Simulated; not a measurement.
# Ti4Se4, revPBE with spin-orbit coupling: a self-consistent calculation at fixed positions

Program: an electronic-structure code (development build), plane waves with its own PAW datasets. The cell matches entry 1538229 of the Crystallography Open Database, at 1.024 times its volume per atom.

## Input

Lengths are in Å, energies in eV and positions fractional. Keys for the starting density, mixing and convergence are left out.

```yaml
crystal:
  lattice:
    - [6.514379, 0.0, 0.0]
    - [0.0, 3.522322, 0.0]
    - [0.0, 0.0, 6.272434]
  atoms:
    - { symbol: Ti, position: [0.01, 0.25, 0.81], spin: 1, spin_axis: [0.0, 0.0, 1.0] }
    - { symbol: Ti, position: [0.49, 0.75, 0.31], spin: -1, spin_axis: [0.0, 0.0, 1.0] }
    - { symbol: Ti, position: [0.51, 0.25, 0.69], spin: 1, spin_axis: [0.0, 0.0, 1.0] }
    - { symbol: Ti, position: [0.99, 0.75, 0.19], spin: -1, spin_axis: [0.0, 0.0, 1.0] }
    - { symbol: Se, position: [0.22, 0.25, 0.42] }
    - { symbol: Se, position: [0.28, 0.75, 0.92] }
    - { symbol: Se, position: [0.72, 0.25, 0.08] }
    - { symbol: Se, position: [0.78, 0.75, 0.58] }
kpoints:
  mp_grid: { grid: [3, 5, 3], shift: [0.0, 0.0, 0.0] }
magnetization:
  noncollinear: true
  spin_orbit: true
scf:
  occupations: { method: fermi_dirac, width: 0.0122 }
hamiltonian:
  pseudopotentials: { kind: paw_fr }
  xc: revpbe
basis:
  ecutwfc: 420
```

## Result

- Free energy: -31914.1796 eV per cell, -3989.2725 eV per atom (its zero depends on the PAW datasets)
- Energy extrapolated to zero smearing: -31914.1790 eV per cell
- Valence electrons: 112
- k-points at the start of the run: 20
- Spin: spinor wavefunctions, with every site's spin moment under 0.01 μB

Electrons near each atom are the smooth valence density's integral over a sphere (radii in Å: Ti 1.40, Se 1.40). The spheres may overlap, only waves up to 11 Å⁻¹ are summed, and the values aren't ionic charges.

| Atom | Electrons |
|---|---|
| Ti 1 | 10.95 |
| Ti 2 | 10.95 |
| Ti 3 | 10.95 |
| Ti 4 | 10.95 |
| Se 5 | 15.26 |
| Se 6 | 15.26 |
| Se 7 | 15.26 |
| Se 8 | 15.26 |

Long-wave Fourier components of the smooth valence density, as its integral over the cell times exp(-iG·r), in electrons:

| h k l | d, Å | Re | Im |
|---|---|---|---|
| 1 0 1 | 4.518 | 5.23 | 0.00 |
| 1 0 -1 | 4.518 | 5.23 | 0.00 |
| 2 0 0 | 3.257 | -11.8 | 0.00 |
| 0 0 2 | 3.136 | 2.24 | 0.00 |
| 0 1 1 | 3.071 | 6.30 | 0.00 |
| 0 1 -1 | 3.071 | -6.30 | 0.00 |
| 2 0 1 | 2.891 | -4.23 | 0.00 |
| 2 0 -1 | 2.891 | 4.23 | 0.00 |
| 1 0 2 | 2.826 | 35.9 | 0.00 |
| 1 0 -2 | 2.826 | -35.9 | 0.00 |
| 1 1 1 | 2.778 | 34.9 | 0.00 |
| 1 1 -1 | 2.778 | 34.9 | 0.00 |
| 1 -1 1 | 2.778 | -34.9 | 0.00 |
| 1 -1 -1 | 2.778 | -34.9 | 0.00 |

This state isn't known to be the ground state.
